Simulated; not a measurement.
# Na2Ge2Bi2, r2SCAN: a self-consistent calculation at fixed positions

Program: an electronic-structure code (development build), plane waves with its own PAW datasets. The cell is a known structure type with other elements put in, at an estimated volume. It was generated, and needn't be a real material.

## Input

Lengths are in Å, energies in eV and positions fractional. Keys for the starting density, mixing and convergence are left out.

```yaml
crystal:
  lattice:
    - [4.57846, 0.0, 0.0]
    - [0.0, 4.57846, 0.0]
    - [0.0, 0.0, 8.166239]
  atoms:
    - { symbol: Na, position: [0.25, 0.25, 0.618] }
    - { symbol: Na, position: [0.75, 0.75, 0.382] }
    - { symbol: Ge, position: [0.25, 0.25, 0.217] }
    - { symbol: Ge, position: [0.75, 0.75, 0.783] }
    - { symbol: Bi, position: [0.75, 0.25, 0.0] }
    - { symbol: Bi, position: [0.25, 0.75, 0.0] }
kpoints:
  mp_grid: { grid: [4, 4, 3], shift: [0.0, 0.0, 0.0] }
magnetization:
  spin_polarized: false
scf:
  occupations: { method: fermi_dirac }
  lower_state_search: "off"
hamiltonian:
  pseudopotentials: { kind: paw }
  xc: r2scan
basis:
  ecutwfc: 500
```

## Result

- Free energy: -36404.0147 eV per cell, -6067.3358 eV per atom (its zero depends on the PAW datasets)
- Energy extrapolated to zero smearing: -36403.9848 eV per cell
- Valence electrons: 76
- k-points at the start of the run: 12
- Spin: not polarised

Electrons near each atom are the smooth valence density's integral over a sphere (radii in Å: Na 1.40, Ge 1.40, Bi 1.40). The spheres may overlap, only waves up to 11 Å⁻¹ are summed, and the values aren't ionic charges.

| Atom | Electrons |
|---|---|
| Na 1 | 8.16 |
| Na 2 | 8.16 |
| Ge 3 | 12.78 |
| Ge 4 | 12.78 |
| Bi 5 | 12.90 |
| Bi 6 | 12.90 |

Long-wave Fourier components of the smooth valence density, as its integral over the cell times exp(-iG·r), in electrons:

| h k l | d, Å | Re | Im |
|---|---|---|---|
| 0 0 1 | 8.166 | 20.1 | 0.00 |
| 0 0 2 | 4.083 | 1.13 | 0.00 |
| 0 1 1 | 3.994 | -12.0 | 0.00 |
| 0 1 -1 | 3.994 | 12.0 | 0.00 |
| 1 0 1 | 3.994 | -12.0 | 0.00 |
| 1 0 -1 | 3.994 | 12.0 | 0.00 |
| 1 1 0 | 3.237 | -16.7 | 0.00 |
| 1 -1 0 | 3.237 | 16.7 | 0.00 |
| 0 1 2 | 3.047 | -21.1 | 0.00 |
| 0 1 -2 | 3.047 | 21.1 | 0.00 |
| 1 0 2 | 3.047 | -21.1 | 0.00 |
| 1 0 -2 | 3.047 | 21.1 | 0.00 |
| 1 1 1 | 3.010 | 21.7 | 0.00 |
| 1 1 -1 | 3.010 | 21.7 | 0.00 |

This state isn't known to be the ground state.
